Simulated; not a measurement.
# Ge4Fe6Sn, r2SCAN: a self-consistent calculation at fixed positions

Program: an electronic-structure code (development build), plane waves with its own PAW datasets. The cell is a known structure type with other elements put in, at an estimated volume. It was generated, and needn't be a real material.

## Input

Lengths are in Å, energies in eV and positions fractional. Keys for the starting density, mixing and convergence are left out.

```yaml
crystal:
  lattice:
    - [0.0, 5.245766, 0.0]
    - [4.543385, -2.622883, 0.0]
    - [3.025221, 0.0, -6.813954]
  atoms:
    - { symbol: Ge, position: [0.333, 0.666, 0.5] }
    - { symbol: Ge, position: [0.667, 0.334, 0.5] }
    - { symbol: Ge, position: [0.126, 0.252, 0.878] }
    - { symbol: Ge, position: [0.874, 0.748, 0.122] }
    - { symbol: Fe, position: [0.401, 0.802, 0.191] }
    - { symbol: Fe, position: [0.599, 0.198, 0.809] }
    - { symbol: Sn, position: [0.0, 0.0, 0.5] }
    - { symbol: Fe, position: [0.605, 0.71, 0.81] }
    - { symbol: Fe, position: [0.895, 0.29, 0.19] }
    - { symbol: Fe, position: [0.395, 0.29, 0.19] }
    - { symbol: Fe, position: [0.105, 0.71, 0.81] }
kpoints:
  mp_grid: { grid: [4, 4, 3], shift: [0.0, 0.5, 0.0] }
magnetization:
  spin_polarized: false
scf:
  occupations: { method: fermi_dirac }
  lower_state_search: "off"
hamiltonian:
  pseudopotentials: { kind: paw }
  xc: r2scan
basis:
  ecutwfc: 500
```

## Result

- Free energy: -50154.0229 eV per cell, -4559.4566 eV per atom (its zero depends on the PAW datasets)
- Energy extrapolated to zero smearing: -50153.6277 eV per cell
- Valence electrons: 166
- k-points at the start of the run: 16
- Spin: not polarised

Electrons near each atom are the smooth valence density's integral over a sphere (radii in Å: Ge 1.40, Fe 1.40, Sn 1.40). The spheres may overlap, only waves up to 11 Å⁻¹ are summed, and the values aren't ionic charges.

| Atom | Electrons |
|---|---|
| Ge 1 | 13.10 |
| Ge 2 | 13.10 |
| Ge 3 | 13.30 |
| Ge 4 | 13.30 |
| Fe 5 | 15.81 |
| Fe 6 | 15.81 |
| Sn 7 | 12.49 |
| Fe 8 | 15.79 |
| Fe 9 | 15.79 |
| Fe 10 | 15.79 |
| Fe 11 | 15.79 |

Long-wave Fourier components of the smooth valence density, as its integral over the cell times exp(-iG·r), in electrons:

| h k l | d, Å | Re | Im |
|---|---|---|---|
| 0 0 1 | 6.814 | 13.2 | 0.00 |
| 1 0 0 | 4.435 | -6.83 | 0.00 |
| 1 -1 0 | 4.435 | -6.83 | 0.00 |
| 0 1 1 | 4.435 | -10.0 | 0.00 |
| 0 1 0 | 4.152 | -6.14 | 0.00 |
| 1 0 1 | 4.151 | 1.20 | 0.00 |
| 1 -1 -1 | 4.151 | 1.20 | 0.00 |
| 0 0 2 | 3.407 | -23.6 | 0.00 |
| 1 0 -1 | 3.396 | 7.73 | 0.00 |
| 1 -1 1 | 3.396 | 7.73 | 0.00 |
| 0 1 2 | 3.395 | 5.50 | 0.00 |
| 0 1 -1 | 3.040 | 7.47 | 0.00 |
| 1 0 2 | 3.039 | 17.9 | 0.00 |
| 1 -1 -2 | 3.039 | 17.9 | 0.00 |

This state isn't known to be the ground state.
